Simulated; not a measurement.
# Se2Pt, PBE: a self-consistent calculation at fixed positions

Program: an electronic-structure code (development build), plane waves with its own PAW datasets. The cell is a crystal's, with a point defect. It was generated, and needn't be a real material.

## Input

Lengths are in Å, energies in eV and positions fractional. Keys for the starting density, mixing and convergence are left out.

```yaml
crystal:
  lattice:
    - [3.785793, -0.023347, 0.017903]
    - [-1.913116, 3.228741, 0.001628]
    - [0.024163, 0.016488, 5.096751]
  atoms:
    - { symbol: Se, position: [0.336078, 0.695109, 0.26052] }
    - { symbol: Pt, position: [0.71768, 0.399941, 0.778758] }
    - { symbol: Se, position: [0.013973, 0.007298, 0.969306] }
kpoints:
  mp_grid: { grid: [6, 6, 4], shift: [0.5, 0.0, 0.0] }
magnetization:
  spin_polarized: false
scf:
  occupations: { method: fermi_dirac }
  lower_state_search: "off"
hamiltonian:
  pseudopotentials: { kind: paw }
  xc: pbe
basis:
  ecutwfc: 420
```

## Result

- Free energy: -23459.0320 eV per cell, -7819.6773 eV per atom (its zero depends on the PAW datasets)
- Energy extrapolated to zero smearing: -23459.0031 eV per cell
- Valence electrons: 50
- k-points at the start of the run: 72
- Spin: not polarised

Electrons near each atom are the smooth valence density's integral over a sphere (radii in Å: Se 1.40, Pt 1.40). The spheres may overlap, only waves up to 11 Å⁻¹ are summed, and the values aren't ionic charges.

| Atom | Electrons |
|---|---|
| Se 1 | 14.90 |
| Pt 2 | 17.18 |
| Se 3 | 15.56 |

Long-wave Fourier components of the smooth valence density, as its integral over the cell times exp(-iG·r), in electrons:

| h k l | d, Å | Re | Im |
|---|---|---|---|
| 0 0 1 | 5.096 | 15.1 | 3.55 |
| 1 -1 0 | 3.281 | -0.70 | -2.31 |
| 1 0 0 | 3.245 | 3.08 | 0.66 |
| 0 1 0 | 3.217 | -1.97 | 3.33 |
| 1 -1 1 | 2.765 | 26.7 | 1.78 |
| 1 -1 -1 | 2.752 | -7.29 | -7.01 |
| 1 0 1 | 2.752 | -8.25 | 6.74 |
| 0 1 1 | 2.728 | 24.0 | -4.73 |
| 1 0 -1 | 2.723 | 27.8 | -3.71 |
| 0 1 -1 | 2.712 | -6.60 | 0.37 |
| 0 0 2 | 2.548 | -9.09 | 8.20 |
| 1 -1 2 | 2.017 | 16.2 | 0.49 |
| 1 0 2 | 2.015 | 11.2 | 2.06 |
| 1 -1 -2 | 2.008 | 13.1 | -2.14 |

This state isn't known to be the ground state.
